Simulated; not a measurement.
# Ta6Au2, PBE: a self-consistent calculation at fixed positions

Program: an electronic-structure code (development build), plane waves with its own PAW datasets. The cell matches entry 1510309 of the Crystallography Open Database, at 1.001 times its volume per atom.

## Input

Lengths are in Å, energies in eV and positions fractional. Keys for the starting density, mixing and convergence are left out.

```yaml
crystal:
  lattice:
    - [5.221144, 0.0, 0.0]
    - [0.0, 5.221144, 0.0]
    - [0.0, 0.0, 5.221144]
  atoms:
    - { symbol: Ta, position: [0.25, 0.0, 0.5] }
    - { symbol: Ta, position: [0.5, 0.75, 0.0] }
    - { symbol: Ta, position: [0.75, 0.0, 0.5] }
    - { symbol: Ta, position: [0.5, 0.25, 0.0] }
    - { symbol: Ta, position: [0.0, 0.5, 0.75] }
    - { symbol: Ta, position: [0.0, 0.5, 0.25] }
    - { symbol: Au, position: [0.0, 0.0, 0.0] }
    - { symbol: Au, position: [0.5, 0.5, 0.5] }
kpoints:
  mp_grid: { grid: [4, 4, 4], shift: [0.5, 0.5, 0.5] }
magnetization:
  spin_polarized: false
scf:
  occupations: { method: fermi_dirac }
  lower_state_search: "off"
hamiltonian:
  pseudopotentials: { kind: paw }
  xc: pbe
basis:
  ecutwfc: 420
```

## Result

- Free energy: -85892.6992 eV per cell, -10736.5874 eV per atom (its zero depends on the PAW datasets)
- Energy extrapolated to zero smearing: -85892.5281 eV per cell
- Valence electrons: 116
- k-points at the start of the run: 4
- Spin: not polarised

Electrons near each atom are the smooth valence density's integral over a sphere (radii in Å: Ta 1.40, Au 1.40). The spheres may overlap, only waves up to 11 Å⁻¹ are summed, and the values aren't ionic charges.

| Atom | Electrons |
|---|---|
| Ta 1 | 11.31 |
| Ta 2 | 11.31 |
| Ta 3 | 11.31 |
| Ta 4 | 11.31 |
| Ta 5 | 11.31 |
| Ta 6 | 11.31 |
| Au 7 | 18.12 |
| Au 8 | 18.12 |

Long-wave Fourier components of the smooth valence density, as its integral over the cell times exp(-iG·r), in electrons:

| h k l | d, Å | Re | Im |
|---|---|---|---|
| 0 1 1 | 3.692 | 11.0 | 0.00 |
| 0 1 -1 | 3.692 | 11.0 | 0.00 |
| 1 0 1 | 3.692 | 11.0 | 0.00 |
| 1 0 -1 | 3.692 | 11.0 | 0.00 |
| 1 1 0 | 3.692 | 11.0 | 0.00 |
| 1 -1 0 | 3.692 | 11.0 | 0.00 |
| 0 0 2 | 2.611 | 31.5 | 0.00 |
| 0 2 0 | 2.611 | 31.5 | 0.00 |
| 2 0 0 | 2.611 | 31.5 | 0.00 |
| 0 1 2 | 2.335 | 18.2 | 0.00 |
| 0 1 -2 | 2.335 | 18.2 | 0.00 |
| 0 2 1 | 2.335 | -18.2 | 0.00 |
| 0 2 -1 | 2.335 | -18.2 | 0.00 |
| 1 0 2 | 2.335 | -18.2 | 0.00 |

This state isn't known to be the ground state.
